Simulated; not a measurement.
# BiAgI2Br6, a composed functional: a self-consistent calculation at fixed positions

Program: an electronic-structure code (development build), plane waves with its own PAW datasets. The cell is a known structure type with other elements put in, at an estimated volume. It was generated, and needn't be a real material.

## Input

Lengths are in Å, energies in eV and positions fractional. Keys for the starting density, mixing and convergence are left out.

```yaml
crystal:
  lattice:
    - [0.0, 5.510061, 5.510061]
    - [5.510061, 0.0, 5.510061]
    - [5.510061, 5.510061, 0.0]
  atoms:
    - { symbol: Bi, position: [0.0, 0.0, 0.0] }
    - { symbol: Ag, position: [0.5, 0.5, 0.5] }
    - { symbol: I, position: [0.25, 0.25, 0.25] }
    - { symbol: I, position: [0.75, 0.75, 0.75] }
    - { symbol: Br, position: [0.25055, 0.74945, 0.25055] }
    - { symbol: Br, position: [0.25055, 0.74945, 0.74945] }
    - { symbol: Br, position: [0.74945, 0.25055, 0.74945] }
    - { symbol: Br, position: [0.74945, 0.25055, 0.25055] }
    - { symbol: Br, position: [0.25055, 0.25055, 0.74945] }
    - { symbol: Br, position: [0.74945, 0.74945, 0.25055] }
kpoints:
  mp_grid: { grid: [3, 3, 3], shift: [0.0, 0.0, 0.0] }
magnetization:
  spin_polarized: false
scf:
  occupations: { method: methfessel_paxton, width: 0.0558 }
  lower_state_search: "off"
hamiltonian:
  pseudopotentials: { kind: paw }
  xc: { exchange: r2scan, correlation: pbesol }
basis:
  ecutwfc: 500
```

## Result

- Free energy: -51909.3541 eV per cell, -5190.9354 eV per atom (its zero depends on the PAW datasets)
- Energy extrapolated to zero smearing: -51909.3522 eV per cell
- Valence electrons: 110
- k-points at the start of the run: 4
- Spin: not polarised

Electrons near each atom are the smooth valence density's integral over a sphere (radii in Å: Bi 1.40, Ag 1.40, I 1.40, Br 1.40). The spheres may overlap, only waves up to 11 Å⁻¹ are summed, and the values aren't ionic charges.

| Atom | Electrons |
|---|---|
| Bi 1 | 12.59 |
| Ag 2 | 17.88 |
| I 3 | 14.84 |
| I 4 | 14.84 |
| Br 5 | 6.05 |
| Br 6 | 6.05 |
| Br 7 | 6.05 |
| Br 8 | 6.05 |
| Br 9 | 6.05 |
| Br 10 | 6.05 |

Long-wave Fourier components of the smooth valence density, as its integral over the cell times exp(-iG·r), in electrons:

| h k l | d, Å | Re | Im |
|---|---|---|---|
| 0 0 1 | 6.362 | -4.73 | 0.00 |
| 0 1 0 | 6.362 | -4.73 | 0.00 |
| 1 0 0 | 6.362 | -4.73 | 0.00 |
| 1 1 1 | 6.362 | -4.73 | 0.00 |
| 0 1 1 | 5.510 | 10.5 | 0.00 |
| 1 0 1 | 5.510 | 10.5 | 0.00 |
| 1 1 0 | 5.510 | 10.5 | 0.00 |
| 1 2 1 | 3.896 | 40.2 | 0.00 |
| 2 1 1 | 3.896 | 40.2 | 0.00 |
| 0 1 -1 | 3.896 | 40.2 | 0.00 |
| 1 0 -1 | 3.896 | 40.2 | 0.00 |
| 1 1 2 | 3.896 | 40.2 | 0.00 |
| 1 -1 0 | 3.896 | 40.2 | 0.00 |
| 0 1 2 | 3.323 | -4.87 | 0.00 |

This state isn't known to be the ground state.
